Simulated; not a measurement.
# Cu2Al4O8, LDA: a self-consistent calculation at fixed positions

Program: an electronic-structure code (development build), plane waves with its own PAW datasets. The cell matches entry 1010128 of the Crystallography Open Database, at 1.024 times its volume per atom.

## Input

Lengths are in Å, energies in eV and positions fractional. Keys for the starting density, mixing and convergence are left out.

```yaml
crystal:
  lattice:
    - [0.0, 4.05907028, 4.05907028]
    - [4.05907028, 0.0, 4.05907028]
    - [4.05907028, 4.05907028, 0.0]
  atoms:
    - { symbol: Cu, position: [0.0, 0.0, 0.0] }
    - { symbol: Cu, position: [0.25, 0.25, 0.25] }
    - { symbol: Al, position: [0.625, 0.625, 0.625] }
    - { symbol: Al, position: [0.125, 0.625, 0.625] }
    - { symbol: Al, position: [0.625, 0.625, 0.125] }
    - { symbol: Al, position: [0.625, 0.125, 0.625] }
    - { symbol: O, position: [0.375, 0.375, 0.375] }
    - { symbol: O, position: [0.375, 0.875, 0.875] }
    - { symbol: O, position: [0.375, 0.375, 0.875] }
    - { symbol: O, position: [0.875, 0.375, 0.875] }
    - { symbol: O, position: [0.875, 0.375, 0.375] }
    - { symbol: O, position: [0.875, 0.875, 0.875] }
    - { symbol: O, position: [0.375, 0.875, 0.375] }
    - { symbol: O, position: [0.875, 0.875, 0.375] }
kpoints:
  mp_grid: { grid: [4, 4, 4], shift: [0.0, 0.0, 0.0] }
magnetization:
  spin_polarized: false
scf:
  occupations: { method: fermi_dirac, width: 0.0864 }
  lower_state_search: "off"
hamiltonian:
  pseudopotentials: { kind: paw }
  xc: lda
basis:
  ecutwfc: 420
```

## Result

- Free energy: -19612.9953 eV per cell, -1400.9282 eV per atom (its zero depends on the PAW datasets)
- Energy extrapolated to zero smearing: -19612.8846 eV per cell
- Valence electrons: 98
- k-points at the start of the run: 8
- Spin: not polarised

Electrons near each atom are the smooth valence density's integral over a sphere (radii in Å: Cu 1.40, Al 1.40, O 0.95). The spheres may overlap, only waves up to 11 Å⁻¹ are summed, and the values aren't ionic charges.

| Atom | Electrons |
|---|---|
| Cu 1 | 20.64 |
| Cu 2 | 20.64 |
| Al 3 | 2.91 |
| Al 4 | 2.91 |
| Al 5 | 2.91 |
| Al 6 | 2.91 |
| O 7 | 5.78 |
| O 8 | 5.78 |
| O 9 | 5.78 |
| O 10 | 5.78 |
| O 11 | 5.78 |
| O 12 | 5.78 |
| O 13 | 5.78 |
| O 14 | 5.78 |

Long-wave Fourier components of the smooth valence density, as its integral over the cell times exp(-iG·r), in electrons:

| h k l | d, Å | Re | Im |
|---|---|---|---|
| 0 0 1 | 4.687 | 14.7 | -14.7 |
| 0 1 0 | 4.687 | 14.7 | -14.7 |
| 1 0 0 | 4.687 | 14.7 | -14.7 |
| 1 1 1 | 4.687 | 14.7 | 14.7 |
| 0 1 -1 | 2.870 | 28.3 | 0.00 |
| 1 0 -1 | 2.870 | 28.3 | 0.00 |
| 1 1 2 | 2.870 | 28.3 | 0.00 |
| 1 2 1 | 2.870 | 28.3 | 0.00 |
| 1 -1 0 | 2.870 | 28.3 | 0.00 |
| 2 1 1 | 2.870 | 28.3 | 0.00 |
| 0 1 2 | 2.448 | 13.1 | 13.1 |
| 0 2 1 | 2.448 | 13.1 | 13.1 |
| 1 0 2 | 2.448 | 13.1 | 13.1 |
| 1 1 -1 | 2.448 | 13.1 | -13.1 |

This state isn't known to be the ground state.
